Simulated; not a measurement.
# CH3, PBE: a self-consistent calculation at fixed positions

Program: an electronic-structure code (development build), plane waves with its own PAW datasets. The system is an isolated atom, molecule or cluster in a periodic box.

## Input

Lengths are in Å, energies in eV and positions fractional. Keys for the starting density, mixing and convergence are left out.

```yaml
crystal:
  lattice:
    - [9.67991, 0.0, 0.0]
    - [0.0, 10.251603, 0.0]
    - [0.0, 0.0, 10.710431]
  atoms:
    - { symbol: C, position: [0.521346426, 0.501844411, 0.485249417], spin: 1.0 }
    - { symbol: H, position: [0.457411786, 0.574381209, 0.444521638] }
    - { symbol: H, position: [0.491467021, 0.473688293, 0.572441864] }
    - { symbol: H, position: [0.542588214, 0.425618791, 0.427558136] }
kpoints:
  mp_grid: { grid: [1, 1, 1], shift: [0.0, 0.0, 0.0] }
magnetization:
  spin_polarized: true
scf:
  occupations: { method: gaussian, width: 0.1409 }
hamiltonian:
  pseudopotentials: { kind: paw }
  xc: pbe
basis:
  ecutwfc: 420
```

## Result

- Free energy: -296.9677 eV per cell, -74.2419 eV per atom (its zero depends on the PAW datasets)
- Energy extrapolated to zero smearing: -296.9677 eV per cell
- Valence electrons: 7
- k-points at the start of the run: 1
- Spin: collinear
- Total spin moment of the cell: about 1.0 μB

Electrons near each atom are the smooth valence density's integral over a sphere (radii in Å: C 1.06, H 0.66). The spheres may overlap, only waves up to 11 Å⁻¹ are summed, and the values aren't ionic charges. The spin moments are the program's own, from other spheres that don't overlap.

| Atom | Electrons | Spin moment, μB |
|---|---|---|
| C 1 | 4.37 | 0.15 |
| H 2 | 0.90 | 0.00 |
| H 3 | 0.96 | 0.00 |
| H 4 | 0.97 | 0.00 |

Long-wave Fourier components of the smooth valence density, as its integral over the cell times exp(-iG·r), in electrons:

| h k l | d, Å | Re | Im |
|---|---|---|---|
| 0 0 1 | 10.710 | -6.47 | -0.68 |
| 0 1 0 | 10.252 | -6.49 | -0.09 |
| 1 0 0 | 9.680 | -6.54 | 0.50 |
| 0 1 1 | 7.406 | 6.04 | 0.65 |
| 0 1 -1 | 7.406 | 5.98 | -0.53 |
| 1 0 1 | 7.181 | 6.14 | 0.15 |
| 1 0 -1 | 7.181 | 5.97 | -1.09 |
| 1 1 0 | 7.038 | 6.25 | -0.39 |
| 1 -1 0 | 7.038 | 5.90 | -0.56 |
| 1 1 1 | 5.882 | -5.89 | -0.23 |
| 1 1 -1 | 5.882 | -5.67 | 0.99 |
| 1 -1 1 | 5.882 | -5.53 | 0.04 |
| 1 -1 -1 | 5.882 | -5.42 | 0.97 |
| 0 0 2 | 5.355 | 5.10 | 1.16 |

This state isn't known to be the ground state.
